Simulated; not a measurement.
# CuReSe2, PBE: a self-consistent calculation at fixed positions

Program: an electronic-structure code (development build), plane waves with its own PAW datasets. The cell is a known structure type with other elements put in, then strained and with its atoms displaced. It was generated, and needn't be a real material.

## Input

Lengths are in Å, energies in eV and positions fractional. Keys for the starting density, mixing and convergence are left out.

```yaml
crystal:
  lattice:
    - [3.481845, -0.107638, 0.040187]
    - [-1.83414, 3.115518, 0.023179]
    - [0.134091, -1.951674, 6.871298]
  atoms:
    - { symbol: Cu, position: [0.209301, 0.344096, 0.445923], spin: 1.0 }
    - { symbol: Re, position: [0.006006, 0.002655, 0.020165], spin: 2.0 }
    - { symbol: Se, position: [0.250545, 0.502664, 0.786755] }
    - { symbol: Se, position: [0.755853, 0.473939, 0.248885] }
kpoints:
  mp_grid: { grid: [6, 6, 3], shift: [0.5, 0.0, 0.5] }
magnetization:
  spin_polarized: true
scf:
  occupations: { method: fermi_dirac }
hamiltonian:
  pseudopotentials: { kind: paw }
  xc: pbe
basis:
  ecutwfc: 420
```

## Result

- Free energy: -28430.2881 eV per cell, -7107.5720 eV per atom (its zero depends on the PAW datasets)
- Energy extrapolated to zero smearing: -28430.2342 eV per cell
- Valence electrons: 66
- k-points at the start of the run: 54
- Spin: collinear
- Total spin moment of the cell: about 0.6 μB

Electrons near each atom are the smooth valence density's integral over a sphere (radii in Å: Cu 1.40, Re 1.40, Se 1.40). The spheres may overlap, only waves up to 11 Å⁻¹ are summed, and the values aren't ionic charges. The spin moments are the program's own, from other spheres that don't overlap.

| Atom | Electrons | Spin moment, μB |
|---|---|---|
| Cu 1 | 18.69 | 0.01 |
| Re 2 | 13.61 | 0.41 |
| Se 3 | 15.19 | 0.01 |
| Se 4 | 15.43 | 0.01 |

Long-wave Fourier components of the smooth valence density, as its integral over the cell times exp(-iG·r), in electrons:

| h k l | d, Å | Re | Im |
|---|---|---|---|
| 0 0 1 | 6.897 | -0.32 | -8.00 |
| 0 0 2 | 3.448 | -1.27 | 12.4 |
| 1 -1 0 | 3.068 | 15.8 | 11.0 |
| 0 1 -1 | 3.011 | 19.3 | 9.47 |
| 1 -1 1 | 2.980 | -18.5 | -10.2 |
| 0 1 0 | 2.954 | -21.4 | -13.7 |
| 1 0 0 | 2.929 | 12.0 | -14.2 |
| 1 0 -1 | 2.808 | -11.7 | 12.8 |
| 1 -1 -1 | 2.655 | 14.4 | -5.53 |
| 0 1 -2 | 2.600 | 12.3 | 3.30 |
| 1 0 1 | 2.596 | 18.6 | 7.53 |
| 0 1 1 | 2.492 | 5.83 | 12.0 |
| 1 -1 2 | 2.491 | 4.51 | 12.2 |
| 1 0 -2 | 2.362 | -3.88 | -11.3 |

This state isn't known to be the ground state.
